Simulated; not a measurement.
# CoSe, r2SCAN: a self-consistent calculation at fixed positions

Program: an electronic-structure code (development build), plane waves with its own PAW datasets. The cell is a known structure type with other elements put in, at an estimated volume. It was generated, and needn't be a real material.

## Input

Lengths are in Å, energies in eV and positions fractional. Keys for the starting density, mixing and convergence are left out.

```yaml
crystal:
  lattice:
    - [0.0, 2.554967, 2.554967]
    - [2.554967, 0.0, 2.554967]
    - [2.554967, 2.554967, 0.0]
  atoms:
    - { symbol: Co, position: [0.5, 0.5, 0.5] }
    - { symbol: Se, position: [0.0, 0.0, 0.0] }
kpoints:
  mp_grid: { grid: [6, 6, 6], shift: [0.0, 0.0, 0.0] }
magnetization:
  spin_polarized: false
scf:
  occupations: { method: fermi_dirac, width: 0.0334 }
  lower_state_search: "off"
hamiltonian:
  pseudopotentials: { kind: paw }
  xc: r2scan
basis:
  ecutwfc: 500
```

## Result

- Free energy: -10609.2945 eV per cell, -5304.6472 eV per atom (its zero depends on the PAW datasets)
- Energy extrapolated to zero smearing: -10609.2921 eV per cell
- Valence electrons: 33
- k-points at the start of the run: 16
- Spin: not polarised

Electrons near each atom are the smooth valence density's integral over a sphere (radii in Å: Co 1.39, Se 1.40). The spheres may overlap, only waves up to 11 Å⁻¹ are summed, and the values aren't ionic charges.

| Atom | Electrons |
|---|---|
| Co 1 | 16.48 |
| Se 2 | 15.19 |

Long-wave Fourier components of the smooth valence density, as the integral over the cell of the density times exp(-iG·r), in electrons:

| h k l | d, Å | Re | Im |
|---|---|---|---|
| 0 0 1 | 2.950 | -1.73 | 0.00 |
| 0 1 0 | 2.950 | -1.73 | 0.00 |
| 1 0 0 | 2.950 | -1.73 | 0.00 |
| 1 1 1 | 2.950 | -1.73 | 0.00 |
| 0 1 1 | 2.555 | 21.2 | 0.00 |
| 1 0 1 | 2.555 | 21.2 | 0.00 |
| 1 1 0 | 2.555 | 21.2 | 0.00 |
| 0 1 -1 | 1.807 | 15.8 | 0.00 |
| 1 0 -1 | 1.807 | 15.8 | 0.00 |
| 1 1 2 | 1.807 | 15.8 | 0.00 |
| 1 2 1 | 1.807 | 15.8 | 0.00 |
| 1 -1 0 | 1.807 | 15.8 | 0.00 |
| 2 1 1 | 1.807 | 15.8 | 0.00 |
| 0 1 2 | 1.541 | -1.59 | 0.00 |

This state isn't known to be the ground state. Spin polarisation was switched off, and a magnetic state may lie much lower.
